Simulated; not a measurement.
# B3N6LiSr4, PBE: a self-consistent calculation at fixed positions

Program: an electronic-structure code (development build), plane waves with its own PAW datasets. The cell matches entry 8103449 of the Crystallography Open Database, at 0.977 times its volume per atom.

## Input

Lengths are in Å, energies in eV and positions fractional. Keys for the starting density, mixing and convergence are left out.

```yaml
crystal:
  lattice:
    - [-3.69957, 3.69957, 3.69957]
    - [3.69957, -3.69957, 3.69957]
    - [3.69957, 3.69957, -3.69957]
  atoms:
    - { symbol: B, position: [0.0, 0.5, 0.5] }
    - { symbol: B, position: [0.5, 0.0, 0.5] }
    - { symbol: B, position: [0.5, 0.5, 0.0] }
    - { symbol: "N", position: [0.0, 0.3179, 0.3179] }
    - { symbol: "N", position: [0.3179, 0.0, 0.3179] }
    - { symbol: "N", position: [0.0, 0.6821, 0.6821] }
    - { symbol: "N", position: [0.6821, 0.0, 0.6821] }
    - { symbol: "N", position: [0.3179, 0.3179, 0.0] }
    - { symbol: "N", position: [0.6821, 0.6821, 0.0] }
    - { symbol: Li, position: [0.0, 0.0, 0.0] }
    - { symbol: Sr, position: [0.5, 0.5, 0.5] }
    - { symbol: Sr, position: [0.5, 0.0, 0.0] }
    - { symbol: Sr, position: [0.0, 0.0, 0.5] }
    - { symbol: Sr, position: [0.0, 0.5, 0.0] }
kpoints:
  mp_grid: { grid: [4, 4, 4], shift: [0.0, 0.0, 0.0] }
magnetization:
  spin_polarized: false
scf:
  occupations: { method: fermi_dirac }
  lower_state_search: "off"
hamiltonian:
  pseudopotentials: { kind: paw }
  xc: pbe
basis:
  ecutwfc: 420
```

## Result

- Free energy: -17168.4911 eV per cell, -1226.3208 eV per atom (its zero depends on the PAW datasets)
- Energy extrapolated to zero smearing: -17168.4911 eV per cell
- Valence electrons: 82
- k-points at the start of the run: 8
- Spin: not polarised

Electrons near each atom are the smooth valence density's integral over a sphere (radii in Å: B 1.15, N 1.02, Li 1.40, Sr 1.40). The spheres may overlap, only waves up to 11 Å⁻¹ are summed, and the values aren't ionic charges.

| Atom | Electrons |
|---|---|
| B 1 | 4.41 |
| B 2 | 4.41 |
| B 3 | 4.41 |
| N 4 | 5.09 |
| N 5 | 5.09 |
| N 6 | 5.09 |
| N 7 | 5.09 |
| N 8 | 5.09 |
| N 9 | 5.09 |
| Li 10 | 2.80 |
| Sr 11 | 8.11 |
| Sr 12 | 8.11 |
| Sr 13 | 8.11 |
| Sr 14 | 8.11 |

Long-wave Fourier components of the smooth valence density, as its integral over the cell times exp(-iG·r), in electrons:

| h k l | d, Å | Re | Im |
|---|---|---|---|
| 0 0 1 | 5.232 | 1.86 | 0.00 |
| 0 1 0 | 5.232 | 1.86 | 0.00 |
| 0 1 -1 | 5.232 | 1.86 | 0.00 |
| 1 0 0 | 5.232 | 1.86 | 0.00 |
| 1 0 -1 | 5.232 | 1.86 | 0.00 |
| 1 -1 0 | 5.232 | 1.86 | 0.00 |
| 1 1 -1 | 3.700 | -5.12 | 0.00 |
| 1 -1 1 | 3.700 | -5.12 | 0.00 |
| 1 -1 -1 | 3.700 | -5.12 | 0.00 |
| 2 -1 -1 | 3.021 | -10.1 | 0.00 |
| 0 1 1 | 3.021 | -10.1 | 0.00 |
| 0 1 -2 | 3.021 | -10.1 | 0.00 |
| 0 2 -1 | 3.021 | -10.1 | 0.00 |
| 1 0 1 | 3.021 | -10.1 | 0.00 |

This state isn't known to be the ground state.
